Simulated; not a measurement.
# Cd4Ga10, r2SCAN: a self-consistent calculation at fixed positions

Program: an electronic-structure code (development build), plane waves with its own PAW datasets. The cell is a known structure type with other elements put in, then strained and with its atoms displaced. It was generated, and needn't be a real material.

## Input

Lengths are in Å, energies in eV and positions fractional. Keys for the starting density, mixing and convergence are left out.

```yaml
crystal:
  lattice:
    - [9.01057, -0.006566, -0.006659]
    - [-0.006566, 9.169255, -0.043495]
    - [-0.002, -0.013061, 2.769494]
  atoms:
    - { symbol: Cd, position: [0.313377, 0.803008, 0.470375] }
    - { symbol: Cd, position: [0.161185, 0.317007, 0.54853] }
    - { symbol: Cd, position: [0.708335, 0.18655, 0.523057] }
    - { symbol: Cd, position: [0.825591, 0.683961, 0.575034] }
    - { symbol: Ga, position: [0.288535, 0.561677, 0.996263] }
    - { symbol: Ga, position: [0.428747, 0.300566, 0.013747] }
    - { symbol: Ga, position: [0.707903, 0.419205, 0.980615] }
    - { symbol: Ga, position: [0.548674, 0.705933, 0.983151] }
    - { symbol: Ga, position: [0.78178, 0.980809, 0.019817] }
    - { symbol: Ga, position: [0.907573, 0.215289, 0.923149] }
    - { symbol: Ga, position: [0.193049, 0.046923, 0.898666] }
    - { symbol: Ga, position: [0.068899, 0.811838, 0.944444] }
    - { symbol: Ga, position: [0.495244, 0.014919, 0.939458] }
    - { symbol: Ga, position: [0.997766, 0.475997, 0.032256] }
kpoints:
  mp_grid: { grid: [2, 2, 6], shift: [0.5, 0.0, 0.0] }
magnetization:
  spin_polarized: false
scf:
  occupations: { method: fermi_dirac, width: 0.0808 }
  lower_state_search: "off"
hamiltonian:
  pseudopotentials: { kind: paw }
  xc: r2scan
basis:
  ecutwfc: 500
```

## Result

- Free energy: -70966.6751 eV per cell, -5069.0482 eV per atom (its zero depends on the PAW datasets)
- Energy extrapolated to zero smearing: -70966.6353 eV per cell
- Valence electrons: 210
- k-points at the start of the run: 12
- Spin: not polarised

Electrons near each atom are the smooth valence density's integral over a sphere (radii in Å: Cd 1.40, Ga 1.40). The spheres may overlap, only waves up to 11 Å⁻¹ are summed, and the values aren't ionic charges.

| Atom | Electrons |
|---|---|
| Cd 1 | 19.22 |
| Cd 2 | 19.17 |
| Cd 3 | 19.64 |
| Cd 4 | 18.89 |
| Ga 5 | 12.17 |
| Ga 6 | 12.07 |
| Ga 7 | 12.25 |
| Ga 8 | 12.05 |
| Ga 9 | 12.33 |
| Ga 10 | 12.82 |
| Ga 11 | 12.12 |
| Ga 12 | 12.20 |
| Ga 13 | 12.13 |
| Ga 14 | 12.37 |

Long-wave Fourier components of the smooth valence density, as its integral over the cell times exp(-iG·r), in electrons:

| h k l | d, Å | Re | Im |
|---|---|---|---|
| 0 1 0 | 9.169 | 0.22 | -6.44 |
| 1 0 0 | 9.011 | 5.68 | 1.85 |
| 1 -1 0 | 6.431 | -21.6 | 7.39 |
| 1 1 0 | 6.422 | 0.43 | -2.77 |
| 0 2 0 | 4.585 | -28.1 | 1.68 |
| 2 0 0 | 4.505 | -31.0 | 3.72 |
| 1 -2 0 | 4.088 | -26.4 | -6.76 |
| 1 2 0 | 4.084 | 26.6 | 4.46 |
| 2 -1 0 | 4.046 | 15.2 | -6.44 |
| 2 1 0 | 4.041 | -23.0 | 1.08 |
| 2 -2 0 | 3.216 | -10.5 | -14.6 |
| 2 2 0 | 3.211 | 11.4 | 1.53 |
| 0 3 0 | 3.056 | 12.9 | -11.0 |
| 3 0 0 | 3.003 | -12.0 | -12.5 |

This state isn't known to be the ground state.
